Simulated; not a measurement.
# Te2SbAg, a composed functional: a self-consistent calculation at fixed positions

Program: an electronic-structure code (development build), plane waves with its own PAW datasets. The cell matches entry 4111783 of the Crystallography Open Database, at 1.013 times its volume per atom.

## Input

Lengths are in Å, energies in eV and positions fractional. Keys for the starting density, mixing and convergence are left out.

```yaml
crystal:
  lattice:
    - [4.308343, 0.0, 0.0]
    - [0.0, 4.308343, 0.0]
    - [0.0, 0.0, 6.092924]
  atoms:
    - { symbol: Te, position: [0.0, 0.0, 0.0] }
    - { symbol: Te, position: [0.5, 0.5, 0.5] }
    - { symbol: Sb, position: [0.0, 0.0, 0.5] }
    - { symbol: Ag, position: [0.5, 0.5, 0.0] }
kpoints:
  mp_grid: { grid: [3, 3, 2], shift: [0, 0, 0] }
magnetization:
  spin_polarized: false
scf:
  occupations: { method: fermi_dirac }
hamiltonian:
  pseudopotentials: { kind: paw }
  xc:
    exchange: hjs_pbesol
    correlation: pbesol
    exx: { coeff: 0.231, omega: 0.24 }
basis:
  ecutwfc: 420
```

## Result

The hybrid ran on the mesh above. Its free energy and density were then corrected to a 4×4×3 mesh, by adding the change that a PBEsol run showed between the two meshes.

- Free energy: -27823.6954 eV per cell, -6955.9238 eV per atom (its zero depends on the PAW datasets)
- Valence electrons: 66
- k-points at the start of the run: 6
- Spin: not polarised

Electrons near each atom are the smooth valence density's integral over a sphere (radii in Å: Te 1.40, Sb 1.40, Ag 1.40). The spheres may overlap, only waves up to 11 Å⁻¹ are summed, and the values aren't ionic charges.

| Atom | Electrons |
|---|---|
| Te 1 | 14.05 |
| Te 2 | 14.04 |
| Sb 3 | 12.92 |
| Ag 4 | 17.91 |

Long-wave Fourier components of the smooth valence density, as the integral over the cell of the density times exp(-iG·r), in electrons:

| h k l | d, Å | Re | Im |
|---|---|---|---|
| 0 0 1 | 6.093 | 4.33 | 0.00 |
| 0 1 0 | 4.308 | -4.19 | 0.00 |
| 1 0 0 | 4.308 | -4.19 | 0.00 |
| 0 1 1 | 3.518 | -2.66 | 0.00 |
| 0 1 -1 | 3.518 | -2.66 | 0.00 |
| 1 0 1 | 3.518 | -2.66 | 0.00 |
| 1 0 -1 | 3.518 | -2.66 | 0.00 |
| 0 0 2 | 3.046 | 40.6 | 0.00 |
| 1 1 0 | 3.046 | 40.6 | 0.00 |
| 1 -1 0 | 3.046 | 40.6 | 0.00 |
| 1 1 1 | 2.725 | 3.60 | 0.00 |
| 1 1 -1 | 2.725 | 3.60 | 0.00 |
| 1 -1 1 | 2.725 | 3.60 | 0.00 |
| 1 -1 -1 | 2.725 | 3.60 | 0.00 |

This state isn't known to be the ground state.
